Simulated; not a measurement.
# P, a composed functional: a self-consistent calculation at fixed positions

Program: an electronic-structure code (development build), plane waves with its own PAW datasets. The system is an isolated atom, molecule or cluster in a periodic box.

## Input

Lengths are in Å, energies in eV and positions fractional. Keys for the starting density, mixing and convergence are left out.

```yaml
crystal:
  lattice:
    - [9.031361, 0.0, 0.0]
    - [0.0, 8.587586, 0.0]
    - [0.0, 0.0, 11.368631]
  atoms:
    - { symbol: P, position: [0.327678, 0.750945, 0.116125] }
kpoints:
  mp_grid: { grid: [1, 1, 1], shift: [0.0, 0.0, 0.0] }
magnetization:
  spin_polarized: false
scf:
  occupations: { method: fermi_dirac, width: 0.06 }
  lower_state_search: "off"
hamiltonian:
  pseudopotentials: { kind: paw }
  xc: { exchange: pbe, correlation: pbe }
basis:
  ecutwfc: 420
```

## Result

- Free energy: -750.5722 eV per cell, -750.5722 eV per atom (its zero depends on the PAW datasets)
- Energy extrapolated to zero smearing: -750.4474 eV per cell
- Valence electrons: 5
- k-points at the start of the run: 1
- Spin: not polarised

Electrons near each atom are the smooth valence density's integral over a sphere (radii in Å: P 1.39). The spheres may overlap, only waves up to 11 Å⁻¹ are summed, and the values aren't ionic charges.

| Atom | Electrons |
|---|---|
| P 1 | 3.69 |

Long-wave Fourier components of the smooth valence density, as its integral over the cell times exp(-iG·r), in electrons:

| h k l | d, Å | Re | Im |
|---|---|---|---|
| 0 0 1 | 11.369 | 3.44 | -3.07 |
| 1 0 0 | 9.031 | -2.06 | -3.88 |
| 0 1 0 | 8.588 | 0.03 | 4.34 |
| 1 0 1 | 7.072 | -3.81 | -1.40 |
| 1 0 -1 | 7.072 | 0.97 | -3.94 |
| 0 1 1 | 6.852 | 2.69 | 2.97 |
| 0 1 -1 | 6.852 | -2.65 | 3.00 |
| 1 1 0 | 6.223 | 3.37 | -1.81 |
| 1 -1 0 | 6.223 | -3.39 | 1.77 |
| 0 0 2 | 5.684 | 0.40 | -3.61 |
| 1 1 1 | 5.459 | 1.20 | -3.33 |
| 1 1 -1 | 5.459 | 3.44 | 0.83 |
| 1 -1 1 | 5.459 | -1.24 | 3.31 |
| 1 -1 -1 | 5.459 | -3.43 | -0.87 |

This state isn't known to be the ground state.
